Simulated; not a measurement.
# Se4I4As4, PBE: a self-consistent calculation at fixed positions

Program: an electronic-structure code (development build), plane waves with its own PAW datasets. The cell is a slab in vacuum. It was generated, and needn't be a real material.

## Input

Lengths are in Å, energies in eV and positions fractional. Keys for the starting density, mixing and convergence are left out.

```yaml
crystal:
  lattice:
    - [12.273591, 0.0, 0.0]
    - [-0.167155, 4.208382, 0.0]
    - [0.0, 0.0, 16.538381]
  atoms:
    - { symbol: Se, position: [0.077703, 0.022656, 0.07451] }
    - { symbol: Se, position: [0.291107, 0.586957, 0.039213] }
    - { symbol: Se, position: [0.78545, 0.963745, 0.027482] }
    - { symbol: Se, position: [0.521996, 0.532784, 0.090198] }
    - { symbol: I, position: [0.534315, 0.442482, 0.343017] }
    - { symbol: I, position: [0.3362, 0.955453, 0.224614] }
    - { symbol: I, position: [0.84005, 0.48656, 0.225228] }
    - { symbol: I, position: [0.018418, 0.041507, 0.335538] }
    - { symbol: As, position: [0.688237, 0.080108, 0.379968] }
    - { symbol: As, position: [0.170425, 0.64379, 0.165065] }
    - { symbol: As, position: [0.688063, 0.785622, 0.159076] }
    - { symbol: As, position: [0.198225, 0.359287, 0.388194] }
kpoints:
  mp_grid: { grid: [2, 4, 1], shift: [0.0, 0.0, 0.0] }
magnetization:
  spin_polarized: false
scf:
  occupations: { method: fermi_dirac }
  lower_state_search: "off"
hamiltonian:
  pseudopotentials: { kind: paw }
  xc: pbe
basis:
  ecutwfc: 420
```

## Result

- Free energy: -71346.0457 eV per cell, -5945.5038 eV per atom (its zero depends on the PAW datasets)
- Energy extrapolated to zero smearing: -71345.7677 eV per cell
- Valence electrons: 192
- k-points at the start of the run: 6
- Spin: not polarised

Electrons near each atom are the smooth valence density's integral over a sphere (radii in Å: Se 1.40, I 1.40, As 1.40). The spheres may overlap, only waves up to 11 Å⁻¹ are summed, and the values aren't ionic charges.

| Atom | Electrons |
|---|---|
| Se 1 | 14.70 |
| Se 2 | 14.65 |
| Se 3 | 14.64 |
| Se 4 | 14.69 |
| I 5 | 15.00 |
| I 6 | 15.03 |
| I 7 | 15.05 |
| I 8 | 15.00 |
| As 9 | 13.63 |
| As 10 | 13.80 |
| As 11 | 13.82 |
| As 12 | 13.53 |

Long-wave Fourier components of the smooth valence density, as the integral over the cell of the density times exp(-iG·r), in electrons:

| h k l | d, Å | Re | Im |
|---|---|---|---|
| 0 0 1 | 16.538 | 39.3 | -128 |
| 1 0 0 | 12.264 | -1.00 | -3.22 |
| 1 0 1 | 9.851 | -1.18 | -2.92 |
| 1 0 -1 | 9.851 | 1.73 | -4.65 |
| 0 0 2 | 8.269 | -9.94 | -16.8 |
| 1 0 2 | 6.856 | -7.01 | -2.13 |
| 1 0 -2 | 6.856 | 4.96 | -4.47 |
| 2 0 0 | 6.132 | -25.8 | -23.8 |
| 2 0 1 | 5.750 | -31.9 | 21.5 |
| 2 0 -1 | 5.750 | -0.57 | -0.87 |
| 0 0 3 | 5.513 | 27.4 | -45.3 |
| 1 0 3 | 5.028 | -4.21 | 8.09 |
| 1 0 -3 | 5.028 | 8.09 | -2.33 |
| 2 0 2 | 4.926 | 0.88 | 4.38 |

This state isn't known to be the ground state.
